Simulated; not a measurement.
# Tb2Ge2S8K2, PBE +U: a self-consistent calculation at fixed positions

Program: an electronic-structure code (development build), plane waves with its own PAW datasets. The cell is strained, with displaced atoms. It was generated, and needn't be a real material.

## Input

Lengths are in Å, energies in eV and positions fractional. Keys for the starting density, mixing and convergence are left out.

```yaml
crystal:
  lattice:
    - [6.857223, 0.01294, -0.04192]
    - [0.013288, 6.51957, 0.068043]
    - [-2.875611, 0.078653, 8.436994]
  atoms:
    - { symbol: Tb, position: [0.239024, 0.132312, 0.560484] }
    - { symbol: Tb, position: [0.757584, 0.628769, 0.442562] }
    - { symbol: Ge, position: [0.225712, 0.600018, 0.332519] }
    - { symbol: Ge, position: [0.778135, 0.114288, 0.676225] }
    - { symbol: S, position: [0.006171, 0.87176, 0.295119] }
    - { symbol: S, position: [0.001031, 0.36614, 0.701522] }
    - { symbol: S, position: [0.023329, 0.857647, 0.716469] }
    - { symbol: S, position: [0.969919, 0.367506, 0.275342] }
    - { symbol: S, position: [0.584783, 0.091, 0.838001] }
    - { symbol: S, position: [0.400093, 0.60633, 0.154222] }
    - { symbol: S, position: [0.554798, 0.051653, 0.421788] }
    - { symbol: S, position: [0.421991, 0.527848, 0.567851] }
    - { symbol: K, position: [0.262276, 0.129595, 0.066154] }
    - { symbol: K, position: [0.72485, 0.618068, 0.93515] }
kpoints:
  mp_grid: { grid: [3, 3, 2], shift: [0.5, 0.0, 0.0] }
magnetization:
  spin_polarized: false
scf:
  occupations: { method: fermi_dirac }
hamiltonian:
  pseudopotentials: { kind: paw }
  xc: pbe
  hubbard:
    projectors: all-electron-ortho-atomic
    sites: [{ species: Tb, l: f, u_eff: 5.87 }]
basis:
  ecutwfc: 420
```

## Result

- Free energy: -38772.7879 eV per cell, -2769.4849 eV per atom (its zero depends on the PAW datasets)
- Energy extrapolated to zero smearing: -38772.7586 eV per cell
- Valence electrons: 132
- k-points at the start of the run: 10
- Spin: not polarised

Electrons near each atom are the smooth valence density's integral over a sphere (radii in Å: Tb 1.40, Ge 1.40, S 1.32, K 1.40). The spheres may overlap, only waves up to 11 Å⁻¹ are summed, and the values aren't ionic charges.

| Atom | Electrons |
|---|---|
| Tb 1 | 16.60 |
| Tb 2 | 16.57 |
| Ge 3 | 13.40 |
| Ge 4 | 13.23 |
| S 5 | 5.32 |
| S 6 | 5.38 |
| S 7 | 5.31 |
| S 8 | 5.33 |
| S 9 | 5.31 |
| S 10 | 5.29 |
| S 11 | 5.30 |
| S 12 | 5.45 |
| K 13 | 7.80 |
| K 14 | 7.80 |

Eigenvalues of the Hubbard occupation matrices (for one spin):

- Tb 1 4f: 0.01 0.02 0.06 1.00 1.00 1.00 1.00
- Tb 2 4f: 0.01 0.03 0.07 1.00 1.00 1.00 1.00

Long-wave Fourier components of the smooth valence density, as its integral over the cell times exp(-iG·r), in electrons:

| h k l | d, Å | Re | Im |
|---|---|---|---|
| 0 0 1 | 8.418 | -38.9 | 0.27 |
| 0 1 0 | 6.519 | -1.32 | -1.76 |
| 1 0 0 | 6.477 | 6.70 | -1.23 |
| 1 0 -1 | 6.214 | 10.8 | 0.58 |
| 0 1 1 | 5.206 | 21.3 | 23.0 |
| 0 1 -1 | 5.104 | -19.4 | -21.6 |
| 1 1 0 | 4.619 | -11.7 | -5.80 |
| 1 -1 0 | 4.571 | 12.0 | -5.22 |
| 1 -1 -1 | 4.509 | -5.42 | 0.17 |
| 1 1 -1 | 4.486 | 5.20 | -1.77 |
| 1 0 1 | 4.472 | -21.4 | 0.99 |
| 1 0 -2 | 4.219 | -0.57 | 0.59 |
| 0 0 2 | 4.209 | 4.52 | -0.18 |
| 1 1 1 | 3.719 | 5.38 | 2.04 |

This state isn't known to be the ground state.
